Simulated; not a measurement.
# C6Sn2, r2SCAN: a self-consistent calculation at fixed positions

Program: an electronic-structure code (development build), plane waves with its own PAW datasets. The cell is a known structure type with other elements put in, then strained and with its atoms displaced. It was generated, and needn't be a real material.

## Input

Lengths are in Å, energies in eV and positions fractional. Keys for the starting density, mixing and convergence are left out.

```yaml
crystal:
  lattice:
    - [3.104614, 1.80579, 2.95637]
    - [-3.085247, 1.756872, 2.965715]
    - [-0.032681, -3.568251, 2.96444]
  atoms:
    - { symbol: C, position: [0.790514, 0.289393, 0.80464] }
    - { symbol: C, position: [0.827698, 0.813595, 0.287489] }
    - { symbol: C, position: [0.241659, 0.815569, 0.78674] }
    - { symbol: C, position: [0.205063, 0.731493, 0.21293] }
    - { symbol: C, position: [0.757711, 0.235151, 0.216116] }
    - { symbol: C, position: [0.188564, 0.195703, 0.759638] }
    - { symbol: Sn, position: [0.246827, 0.254441, 0.273648] }
    - { symbol: Sn, position: [0.752838, 0.757467, 0.749986] }
kpoints:
  mp_grid: { grid: [4, 4, 4], shift: [0.0, 0.5, 0.0] }
magnetization:
  spin_polarized: false
scf:
  occupations: { method: cold, width: 0.0262 }
  lower_state_search: "off"
hamiltonian:
  pseudopotentials: { kind: paw }
  xc: r2scan
basis:
  ecutwfc: 500
```

## Result

- Free energy: -13569.1283 eV per cell, -1696.1410 eV per atom (its zero depends on the PAW datasets)
- Energy extrapolated to zero smearing: -13569.1282 eV per cell
- Valence electrons: 52
- k-points at the start of the run: 32
- Spin: not polarised

Electrons near each atom are the smooth valence density's integral over a sphere (radii in Å: C 1.06, Sn 1.40). The spheres may overlap, only waves up to 11 Å⁻¹ are summed, and the values aren't ionic charges.

| Atom | Electrons |
|---|---|
| C 1 | 3.54 |
| C 2 | 3.58 |
| C 3 | 3.54 |
| C 4 | 3.55 |
| C 5 | 3.46 |
| C 6 | 3.60 |
| Sn 7 | 12.35 |
| Sn 8 | 12.41 |

Long-wave Fourier components of the smooth valence density, as its integral over the cell times exp(-iG·r), in electrons:

| h k l | d, Å | Re | Im |
|---|---|---|---|
| 1 0 0 | 4.605 | 4.93 | -0.11 |
| 0 0 1 | 4.585 | 0.95 | 0.11 |
| 0 1 0 | 4.569 | 2.77 | -0.24 |
| 0 1 1 | 3.435 | -13.1 | 1.36 |
| 1 1 0 | 3.416 | -11.8 | -0.08 |
| 1 0 1 | 3.407 | -12.7 | 0.55 |
| 1 0 -1 | 3.111 | 12.3 | 1.05 |
| 1 -1 0 | 3.095 | 12.3 | -0.52 |
| 0 1 -1 | 3.069 | 12.0 | -0.57 |
| 1 1 1 | 2.962 | 8.78 | -1.47 |
| 1 -1 -1 | 2.583 | -3.86 | -0.55 |
| 1 1 -1 | 2.560 | -1.45 | -0.13 |
| 1 -1 1 | 2.547 | -2.42 | 0.15 |
| 2 0 0 | 2.302 | -20.2 | 0.10 |

This state isn't known to be the ground state.
